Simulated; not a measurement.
# Y2Ge2Al2, r2SCAN: a self-consistent calculation at fixed positions

Program: an electronic-structure code (development build), plane waves with its own PAW datasets. The cell is strained, with displaced atoms. It was generated, and needn't be a real material.

## Input

Lengths are in Å, energies in eV and positions fractional. Keys for the starting density, mixing and convergence are left out.

```yaml
crystal:
  lattice:
    - [4.062506, -0.083222, 0.061005]
    - [2.138506, -5.237309, -0.106264]
    - [-0.086823, -0.151035, -5.637541]
  atoms:
    - { symbol: "Y", position: [0.338255, 0.379971, 0.755062] }
    - { symbol: "Y", position: [0.689017, 0.6116, 0.241374] }
    - { symbol: Ge, position: [0.63207, 0.776901, 0.7559] }
    - { symbol: Ge, position: [0.410798, 0.214367, 0.252243] }
    - { symbol: Al, position: [0.011049, 0.008449, 0.988257] }
    - { symbol: Al, position: [0.010219, 0.998946, 0.499305] }
kpoints:
  mp_grid: { grid: [5, 4, 3], shift: [0.0, 0.0, 0.5] }
magnetization:
  spin_polarized: false
scf:
  occupations: { method: fermi_dirac, width: 0.0878 }
  lower_state_search: "off"
hamiltonian:
  pseudopotentials: { kind: paw }
  xc: r2scan
basis:
  ecutwfc: 500
```

## Result

- Free energy: -17410.2081 eV per cell, -2901.7013 eV per atom (its zero depends on the PAW datasets)
- Energy extrapolated to zero smearing: -17410.1808 eV per cell
- Valence electrons: 56
- k-points at the start of the run: 31
- Spin: not polarised

Electrons near each atom are the smooth valence density's integral over a sphere (radii in Å: Y 1.40, Ge 1.40, Al 1.40). The spheres may overlap, only waves up to 11 Å⁻¹ are summed, and the values aren't ionic charges.

| Atom | Electrons |
|---|---|
| Y 1 | 8.94 |
| Y 2 | 8.92 |
| Ge 3 | 13.20 |
| Ge 4 | 13.21 |
| Al 5 | 2.13 |
| Al 6 | 2.13 |

Long-wave Fourier components of the smooth valence density, as its integral over the cell times exp(-iG·r), in electrons:

| h k l | d, Å | Re | Im |
|---|---|---|---|
| 0 0 1 | 5.630 | 1.04 | 0.14 |
| 0 1 0 | 5.187 | -4.06 | -0.28 |
| 0 1 1 | 3.921 | -13.1 | 0.30 |
| 1 1 0 | 3.835 | -18.3 | 1.85 |
| 1 0 0 | 3.726 | -20.4 | 2.61 |
| 0 1 -1 | 3.716 | 12.1 | 0.86 |
| 1 1 -1 | 3.185 | -2.23 | 0.20 |
| 1 0 -1 | 3.179 | 2.60 | -0.46 |
| 1 1 1 | 3.154 | 1.57 | -1.13 |
| 1 0 1 | 3.040 | -3.47 | 1.41 |
| 0 0 2 | 2.815 | -27.6 | 0.81 |
| 1 2 0 | 2.689 | 16.6 | -0.99 |
| 0 2 0 | 2.593 | -15.1 | -0.87 |
| 1 -1 0 | 2.579 | 16.6 | -2.27 |

This state isn't known to be the ground state.
